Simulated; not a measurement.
# O, PBE: a self-consistent calculation at fixed positions

Program: an electronic-structure code (development build), plane waves with its own PAW datasets. The system is an isolated atom, molecule or cluster in a periodic box.

## Input

Lengths are in Å, energies in eV and positions fractional. Keys for the starting density, mixing and convergence are left out.

```yaml
crystal:
  lattice:
    - [9.961455, 0.0, 0.0]
    - [0.0, 10.426781, 0.0]
    - [0.0, 0.0, 10.977]
  atoms:
    - { symbol: O, position: [0.440146, 0.561738, 0.262134] }
kpoints:
  mp_grid: { grid: [1, 1, 1], shift: [0.0, 0.0, 0.0] }
magnetization:
  spin_polarized: false
scf:
  occupations: { method: methfessel_paxton, width: 0.0287 }
  lower_state_search: "off"
hamiltonian:
  pseudopotentials: { kind: paw }
  xc: pbe
basis:
  ecutwfc: 420
```

## Result

- Free energy: -559.9789 eV per cell, -559.9789 eV per atom (its zero depends on the PAW datasets)
- Energy extrapolated to zero smearing: -559.9735 eV per cell
- Valence electrons: 6
- k-points at the start of the run: 1
- Spin: not polarised

Electrons near each atom are the smooth valence density's integral over a sphere (radii in Å: O 0.95). The spheres may overlap, only waves up to 11 Å⁻¹ are summed, and the values aren't ionic charges.

| Atom | Electrons |
|---|---|
| O 1 | 5.00 |

Long-wave Fourier components of the smooth valence density, as its integral over the cell times exp(-iG·r), in electrons:

| h k l | d, Å | Re | Im |
|---|---|---|---|
| 0 0 1 | 10.977 | -0.44 | -5.81 |
| 0 1 0 | 10.427 | -5.38 | 2.20 |
| 1 0 0 | 9.961 | -5.38 | -2.13 |
| 0 1 1 | 7.560 | 2.52 | 5.04 |
| 0 1 -1 | 7.560 | -1.73 | -5.37 |
| 1 0 1 | 7.377 | -1.66 | 5.37 |
| 1 0 -1 | 7.377 | 2.46 | -5.06 |
| 1 1 0 | 7.203 | 5.60 | -0.07 |
| 1 -1 0 | 7.203 | 4.05 | 3.88 |
| 1 1 1 | 6.022 | -0.48 | -5.43 |
| 1 1 -1 | 6.022 | -0.35 | 5.44 |
| 1 -1 1 | 6.022 | 3.46 | -4.21 |
| 1 -1 -1 | 6.022 | -4.06 | 3.64 |
| 0 0 2 | 5.489 | -5.28 | 0.81 |

This state isn't known to be the ground state.
